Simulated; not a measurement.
# B2Ru3Zr, a composed functional: a self-consistent calculation at fixed positions

Program: an electronic-structure code (development build), plane waves with its own PAW datasets. The cell is a known structure type with other elements put in, then strained and with its atoms displaced. It was generated, and needn't be a real material.

## Input

Lengths are in Å, energies in eV and positions fractional. Keys for the starting density, mixing and convergence are left out.

```yaml
crystal:
  lattice:
    - [2.757746, 4.733356, -0.032194]
    - [-2.537808, 4.606375, -0.002659]
    - [-0.016299, -0.011105, 3.060209]
  atoms:
    - { symbol: B, position: [0.351111, 0.350102, 0.019036] }
    - { symbol: B, position: [0.705155, 0.583491, 0.917596] }
    - { symbol: Ru, position: [0.491447, 0.506418, 0.483694] }
    - { symbol: Ru, position: [0.498731, 0.99267, 0.565316] }
    - { symbol: Ru, position: [0.011569, 0.525648, 0.568392] }
    - { symbol: Zr, position: [0.013398, 0.987333, 0.087268] }
kpoints:
  mp_grid: { grid: [4, 4, 6], shift: [0.5, 0.0, 0.5] }
magnetization:
  spin_polarized: false
scf:
  occupations: { method: fermi_dirac }
  lower_state_search: "off"
hamiltonian:
  pseudopotentials: { kind: paw }
  xc: { exchange: r2scan, correlation: pbesol }
basis:
  ecutwfc: 500
```

## Result

- Free energy: -22212.2744 eV per cell, -3702.0457 eV per atom (its zero depends on the PAW datasets)
- Energy extrapolated to zero smearing: -22212.2049 eV per cell
- Valence electrons: 66
- k-points at the start of the run: 48
- Spin: not polarised

Electrons near each atom are the smooth valence density's integral over a sphere (radii in Å: B 1.15, Ru 1.40, Zr 1.40). The spheres may overlap, only waves up to 11 Å⁻¹ are summed, and the values aren't ionic charges.

| Atom | Electrons |
|---|---|
| B 1 | 3.38 |
| B 2 | 3.52 |
| Ru 3 | 15.94 |
| Ru 4 | 15.51 |
| Ru 5 | 15.76 |
| Zr 6 | 9.97 |

Long-wave Fourier components of the smooth valence density, as its integral over the cell times exp(-iG·r), in electrons:

| h k l | d, Å | Re | Im |
|---|---|---|---|
| 1 0 0 | 4.699 | -6.17 | -2.14 |
| 1 1 0 | 4.666 | -5.04 | 2.40 |
| 0 1 0 | 4.512 | -7.13 | 3.16 |
| 0 0 1 | 3.060 | -20.1 | 4.54 |
| 2 1 0 | 2.739 | -1.02 | 1.83 |
| 1 -1 0 | 2.645 | -1.79 | -1.32 |
| 1 2 0 | 2.628 | -2.41 | -3.01 |
| 1 0 -1 | 2.580 | 12.1 | 2.30 |
| 1 1 -1 | 2.567 | 10.0 | 8.82 |
| 1 1 1 | 2.551 | 10.1 | -11.4 |
| 1 0 1 | 2.549 | 10.7 | -0.81 |
| 0 1 1 | 2.539 | 9.65 | -4.09 |
| 0 1 -1 | 2.526 | 11.3 | 0.20 |
| 2 0 0 | 2.350 | 25.1 | -0.49 |

This state isn't known to be the ground state.
